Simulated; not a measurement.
# S4Fe2K2, PBE: a self-consistent calculation at fixed positions

Program: an electronic-structure code (development build), plane waves with its own PAW datasets. The cell is strained, with displaced atoms. It was generated, and needn't be a real material.

## Input

Lengths are in Å, energies in eV and positions fractional. Keys for the starting density, mixing and convergence are left out.

```yaml
crystal:
  lattice:
    - [3.386588, 5.49551, -0.067319]
    - [3.515148, -5.57586, -0.019089]
    - [2.084178, -0.002221, -4.872219]
  atoms:
    - { symbol: S, position: [0.266215, 0.067137, 0.921527] }
    - { symbol: S, position: [0.900915, 0.678702, 0.62428] }
    - { symbol: S, position: [0.692076, 0.913063, 0.112078] }
    - { symbol: S, position: [0.079642, 0.336524, 0.37942] }
    - { symbol: Fe, position: [0.981897, 0.021313, 0.731182] }
    - { symbol: Fe, position: [0.018167, 0.003367, 0.242598] }
    - { symbol: K, position: [0.36569, 0.652558, 0.731592] }
    - { symbol: K, position: [0.633296, 0.341222, 0.252073] }
kpoints:
  mp_grid: { grid: [4, 3, 4], shift: [0.0, 0.5, 0.0] }
magnetization:
  spin_polarized: false
scf:
  occupations: { method: fermi_dirac }
  lower_state_search: "off"
hamiltonian:
  pseudopotentials: { kind: paw }
  xc: pbe
basis:
  ecutwfc: 420
```

## Result

- Free energy: -15649.6959 eV per cell, -1956.2120 eV per atom (its zero depends on the PAW datasets)
- Energy extrapolated to zero smearing: -15649.5688 eV per cell
- Valence electrons: 74
- k-points at the start of the run: 26
- Spin: not polarised

Electrons near each atom are the smooth valence density's integral over a sphere (radii in Å: S 1.32, Fe 1.40, K 1.40). The spheres may overlap, only waves up to 11 Å⁻¹ are summed, and the values aren't ionic charges.

| Atom | Electrons |
|---|---|
| S 1 | 5.75 |
| S 2 | 5.29 |
| S 3 | 5.41 |
| S 4 | 5.31 |
| Fe 5 | 16.10 |
| Fe 6 | 16.43 |
| K 7 | 7.84 |
| K 8 | 7.84 |

Long-wave Fourier components of the smooth valence density, as its integral over the cell times exp(-iG·r), in electrons:

| h k l | d, Å | Re | Im |
|---|---|---|---|
| 0 1 0 | 5.542 | 24.2 | -1.60 |
| 1 -1 0 | 5.534 | 27.5 | 2.51 |
| 1 0 0 | 5.424 | 24.5 | 0.21 |
| 0 0 1 | 4.846 | -1.01 | -0.85 |
| 0 1 1 | 4.517 | -3.84 | -1.00 |
| 1 0 1 | 4.483 | 1.07 | -0.05 |
| 1 -1 1 | 3.662 | -6.58 | -0.94 |
| 1 -1 -1 | 3.629 | 7.48 | -1.77 |
| 1 1 1 | 3.332 | -0.44 | 0.00 |
| 1 -2 0 | 3.220 | 31.4 | 2.35 |
| 1 1 0 | 3.155 | 25.2 | -2.38 |
| 2 -1 0 | 3.151 | 29.3 | 0.96 |
| 0 1 -1 | 3.142 | 15.0 | 0.31 |
| 1 0 -1 | 3.110 | -10.8 | -0.85 |

This state isn't known to be the ground state.
